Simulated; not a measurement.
# Cu4Se4, RPBE: a self-consistent calculation at fixed positions

Program: an electronic-structure code (development build), plane waves with its own PAW datasets. The cell is a slab in vacuum. It was generated, and needn't be a real material.

## Input

Lengths are in Å, energies in eV and positions fractional. Keys for the starting density, mixing and convergence are left out.

```yaml
crystal:
  lattice:
    - [3.849179, 0.0, 0.0]
    - [-1.969354, -3.300786, 0.0]
    - [0.0, 0.0, 27.91133401]
  atoms:
    - { symbol: Cu, position: [0.09244, 0.969716, 0.30453579] }
    - { symbol: Cu, position: [0.470191, 0.617301, 0.41523966] }
    - { symbol: Cu, position: [0.761834, 0.207926, 0.5253096] }
    - { symbol: Cu, position: [0.057398, 0.908597, 0.63758974] }
    - { symbol: Se, position: [0.751088, 0.299152, 0.35818759] }
    - { symbol: Se, position: [0.114933, 0.940458, 0.47204544] }
    - { symbol: Se, position: [0.395069, 0.575597, 0.5838587] }
    - { symbol: Se, position: [0.76873, 0.232959, 0.69546422] }
kpoints:
  mp_grid: { grid: [5, 5, 1], shift: [0.0, 0.0, 0.0] }
magnetization:
  spin_polarized: false
scf:
  occupations: { method: fermi_dirac }
  lower_state_search: "off"
hamiltonian:
  pseudopotentials: { kind: paw }
  xc: rpbe
efield:
  axis: 3
  dipole_correction: true
basis:
  ecutwfc: 420
```

## Result

- Free energy: -48420.4001 eV per cell, -6052.5500 eV per atom (its zero depends on the PAW datasets)
- Energy extrapolated to zero smearing: -48420.3118 eV per cell
- Valence electrons: 140
- k-points at the start of the run: 13
- Spin: not polarised

Electrons near each atom are the smooth valence density's integral over a sphere (radii in Å: Cu 1.40, Se 1.40). The spheres may overlap, only waves up to 11 Å⁻¹ are summed, and the values aren't ionic charges.

| Atom | Electrons |
|---|---|
| Cu 1 | 18.09 |
| Cu 2 | 18.19 |
| Cu 3 | 18.25 |
| Cu 4 | 18.21 |
| Se 5 | 14.91 |
| Se 6 | 14.95 |
| Se 7 | 14.92 |
| Se 8 | 14.67 |

Long-wave Fourier components of the smooth valence density, as its integral over the cell times exp(-iG·r), in electrons:

| h k l | d, Å | Re | Im |
|---|---|---|---|
| 0 0 1 | 27.911 | -98.4 | -2.19 |
| 0 0 2 | 13.956 | 16.4 | 1.11 |
| 0 0 3 | 9.304 | 29.3 | 1.89 |
| 0 0 4 | 6.978 | -15.4 | -2.25 |
| 0 0 5 | 5.582 | -14.4 | -1.48 |
| 0 0 6 | 4.652 | 16.0 | 4.50 |
| 0 0 7 | 3.987 | 3.94 | -0.93 |
| 0 0 8 | 3.489 | -10.8 | -8.15 |
| 1 -1 0 | 3.345 | 2.60 | -6.32 |
| 1 -1 1 | 3.321 | -9.46 | -12.3 |
| 1 -1 -1 | 3.321 | 5.52 | 9.19 |
| 1 0 0 | 3.305 | 14.0 | 6.88 |
| 0 1 0 | 3.301 | 18.5 | -6.27 |
| 1 0 1 | 3.283 | -10.0 | -1.99 |

This state isn't known to be the ground state.
